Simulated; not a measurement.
# F2La2Te2, a composed functional: a self-consistent calculation at fixed positions

Program: an electronic-structure code (development build), plane waves with its own PAW datasets. The cell is a known structure type with other elements put in, then strained and with its atoms displaced. It was generated, and needn't be a real material.

## Input

Lengths are in Å, energies in eV and positions fractional. Keys for the starting density, mixing and convergence are left out.

```yaml
crystal:
  lattice:
    - [4.430765, -0.015809, 0.057161]
    - [-0.015809, 4.361933, -0.06003]
    - [0.098618, -0.103568, 7.592867]
  atoms:
    - { symbol: F, position: [0.813332, 0.221569, 0.983147] }
    - { symbol: F, position: [0.217446, 0.778553, 0.99043] }
    - { symbol: La, position: [0.202255, 0.266157, 0.198048] }
    - { symbol: La, position: [0.757967, 0.664055, 0.786043] }
    - { symbol: Te, position: [0.277154, 0.285887, 0.671154] }
    - { symbol: Te, position: [0.761537, 0.721948, 0.346788] }
kpoints:
  mp_grid: { grid: [2, 3, 1], shift: [0, 0, 0] }
magnetization:
  spin_polarized: false
scf:
  occupations: { method: fermi_dirac }
hamiltonian:
  pseudopotentials: { kind: paw }
  xc:
    exchange: pbe
    correlation: pbe
    exx: { coeff: 0.391, omega: 0.156 }
basis:
  ecutwfc: 420
```

## Result

The hybrid ran on the mesh above. Its free energy and density were then corrected to a 4×4×3 mesh, by adding the change that a PBE run showed between the two meshes.

- Free energy: -28115.0513 eV per cell, -4685.8419 eV per atom (its zero depends on the PAW datasets)
- Valence electrons: 68
- k-points at the start of the run: 4
- Spin: not polarised

Electrons near each atom are the smooth valence density's integral over a sphere (radii in Å: F 0.96, La 1.40, Te 1.40). The spheres may overlap, only waves up to 11 Å⁻¹ are summed, and the values aren't ionic charges.

| Atom | Electrons |
|---|---|
| F 1 | 6.77 |
| F 2 | 6.75 |
| La 3 | 8.01 |
| La 4 | 8.10 |
| Te 5 | 14.37 |
| Te 6 | 14.29 |

Long-wave Fourier components of the smooth valence density, as its integral over the cell times exp(-iG·r), in electrons:

| h k l | d, Å | Re | Im |
|---|---|---|---|
| 0 0 1 | 7.589 | 3.04 | 2.27 |
| 1 0 0 | 4.430 | 4.82 | 0.05 |
| 0 1 0 | 4.361 | -6.60 | -0.70 |
| 1 0 1 | 3.869 | 13.3 | -5.42 |
| 0 1 -1 | 3.826 | -5.72 | 0.93 |
| 0 0 2 | 3.794 | -7.55 | 2.22 |
| 1 0 -1 | 3.783 | -4.00 | 1.37 |
| 0 1 1 | 3.737 | 13.2 | -4.38 |
| 1 -1 0 | 3.118 | 16.5 | -1.62 |
| 1 1 0 | 3.097 | -15.1 | -1.10 |
| 1 -1 1 | 2.923 | -16.4 | 1.77 |
| 1 0 2 | 2.919 | -17.7 | 2.78 |
| 0 1 -2 | 2.902 | 24.8 | 1.99 |
| 1 1 -1 | 2.869 | 20.6 | -3.97 |

This state isn't known to be the ground state.
